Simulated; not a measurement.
# S2Pt2Tm2, PBE: a self-consistent calculation at fixed positions

Program: an electronic-structure code (development build), plane waves with its own PAW datasets. The cell is a known structure type with other elements put in, then strained and with its atoms displaced. It was generated, and needn't be a real material.

## Input

Lengths are in Å, energies in eV and positions fractional. Keys for the starting density, mixing and convergence are left out.

```yaml
crystal:
  lattice:
    - [3.741649, 0.03094, 0.005686]
    - [0.03094, 3.634267, 0.08699]
    - [0.012923, 0.197716, 8.651479]
  atoms:
    - { symbol: S, position: [0.985979, 0.495553, 0.623572] }
    - { symbol: S, position: [0.485988, 0.013362, 0.375132] }
    - { symbol: Pt, position: [0.985628, 0.02859, 0.991035] }
    - { symbol: Pt, position: [0.493986, 0.484052, 0.990005] }
    - { symbol: Tm, position: [0.987226, 0.516346, 0.276508] }
    - { symbol: Tm, position: [0.492061, 0.995991, 0.717776] }
kpoints:
  mp_grid: { grid: [5, 5, 2], shift: [0.0, 0.5, 0.0] }
magnetization:
  spin_polarized: false
scf:
  occupations: { method: fermi_dirac }
  lower_state_search: "off"
hamiltonian:
  pseudopotentials: { kind: paw }
  xc: pbe
basis:
  ecutwfc: 420
```

## Result

- Free energy: -52680.0717 eV per cell, -8780.0120 eV per atom (its zero depends on the PAW datasets)
- Energy extrapolated to zero smearing: -52679.6513 eV per cell
- Valence electrons: 94
- k-points at the start of the run: 26
- Spin: not polarised

Electrons near each atom are the smooth valence density's integral over a sphere (radii in Å: S 1.32, Pt 1.40, Tm 1.40). The spheres may overlap, only waves up to 11 Å⁻¹ are summed, and the values aren't ionic charges.

| Atom | Electrons |
|---|---|
| S 1 | 5.39 |
| S 2 | 5.38 |
| Pt 3 | 17.13 |
| Pt 4 | 17.13 |
| Tm 5 | 20.87 |
| Tm 6 | 20.92 |

Long-wave Fourier components of the smooth valence density, as its integral over the cell times exp(-iG·r), in electrons:

| h k l | d, Å | Re | Im |
|---|---|---|---|
| 0 0 1 | 8.644 | 17.9 | 1.84 |
| 0 0 2 | 4.322 | -6.97 | 2.07 |
| 1 0 0 | 3.741 | -0.09 | 1.21 |
| 0 1 0 | 3.631 | -0.05 | -1.69 |
| 1 0 1 | 3.437 | 2.26 | -28.0 |
| 1 0 -1 | 3.430 | -1.17 | 29.2 |
| 0 1 1 | 3.405 | 0.65 | 24.9 |
| 0 1 -1 | 3.293 | -2.03 | -31.3 |
| 0 0 3 | 2.881 | 40.0 | 4.60 |
| 0 1 2 | 2.846 | 0.30 | -10.9 |
| 1 0 2 | 2.832 | -0.66 | 6.06 |
| 1 0 -2 | 2.825 | -0.01 | -5.89 |
| 0 1 -2 | 2.718 | 0.09 | 1.88 |
| 1 1 0 | 2.628 | -14.2 | -0.55 |

This state isn't known to be the ground state.
